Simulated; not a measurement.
# Ni2Si2Gd, PBE: a self-consistent calculation at fixed positions

Program: an electronic-structure code (development build), plane waves with its own PAW datasets. The cell is a known structure type with other elements put in, at an estimated volume. It was generated, and needn't be a real material.

## Input

Lengths are in Å, energies in eV and positions fractional. Keys for the starting density, mixing and convergence are left out.

```yaml
crystal:
  lattice:
    - [0.0, 4.0187903, 0.0]
    - [4.0187903, 0.0, 0.0]
    - [2.00939515, 2.00939515, -4.75212999]
  atoms:
    - { symbol: Ni, position: [0.75, 0.25, 0.5] }
    - { symbol: Ni, position: [0.25, 0.75, 0.5] }
    - { symbol: Si, position: [0.375, 0.375, 0.25] }
    - { symbol: Si, position: [0.625, 0.625, 0.75] }
    - { symbol: Gd, position: [0.0, 0.0, 0.0] }
kpoints:
  mp_grid: { grid: [5, 5, 4], shift: [0.0, 0.0, 0.0] }
magnetization:
  spin_polarized: true
scf:
  occupations: { method: fermi_dirac }
hamiltonian:
  pseudopotentials: { kind: paw }
  xc: pbe
basis:
  ecutwfc: 420
```

## Result

- Free energy: -22287.5027 eV per cell, -4457.5005 eV per atom (its zero depends on the PAW datasets)
- Energy extrapolated to zero smearing: -22287.4455 eV per cell
- Valence electrons: 62
- k-points at the start of the run: 33
- Spin: collinear
- Total spin moment of the cell: about 7.1 μB

Electrons near each atom are the smooth valence density's integral over a sphere (radii in Å: Ni 1.38, Si 1.40, Gd 1.40). The spheres may overlap, only waves up to 11 Å⁻¹ are summed, and the values aren't ionic charges. The spin moments are the program's own, from other spheres that don't overlap.

| Atom | Electrons | Spin moment, μB |
|---|---|---|
| Ni 1 | 17.89 | 0.04 |
| Ni 2 | 17.89 | 0.04 |
| Si 3 | 3.70 | -0.01 |
| Si 4 | 3.70 | -0.01 |
| Gd 5 | 15.77 | 6.97 |

Long-wave Fourier components of the smooth valence density, as its integral over the cell times exp(-iG·r), in electrons:

| h k l | d, Å | Re | Im |
|---|---|---|---|
| 0 0 1 | 4.752 | -17.9 | 0.00 |
| 0 1 0 | 3.701 | 9.71 | 0.00 |
| 0 1 1 | 3.701 | 9.71 | 0.00 |
| 1 0 0 | 3.701 | 9.71 | 0.00 |
| 1 0 1 | 3.701 | 9.71 | 0.00 |
| 1 1 1 | 2.842 | -14.8 | 0.00 |
| 1 -1 0 | 2.842 | -14.8 | 0.00 |
| 0 1 2 | 2.488 | 9.37 | 0.00 |
| 0 1 -1 | 2.488 | 9.37 | 0.00 |
| 1 0 2 | 2.488 | 9.37 | 0.00 |
| 1 0 -1 | 2.488 | 9.37 | 0.00 |
| 1 1 0 | 2.439 | 32.7 | 0.00 |
| 1 1 2 | 2.439 | 32.6 | 0.00 |
| 1 -1 1 | 2.439 | 32.7 | 0.00 |

This state isn't known to be the ground state.
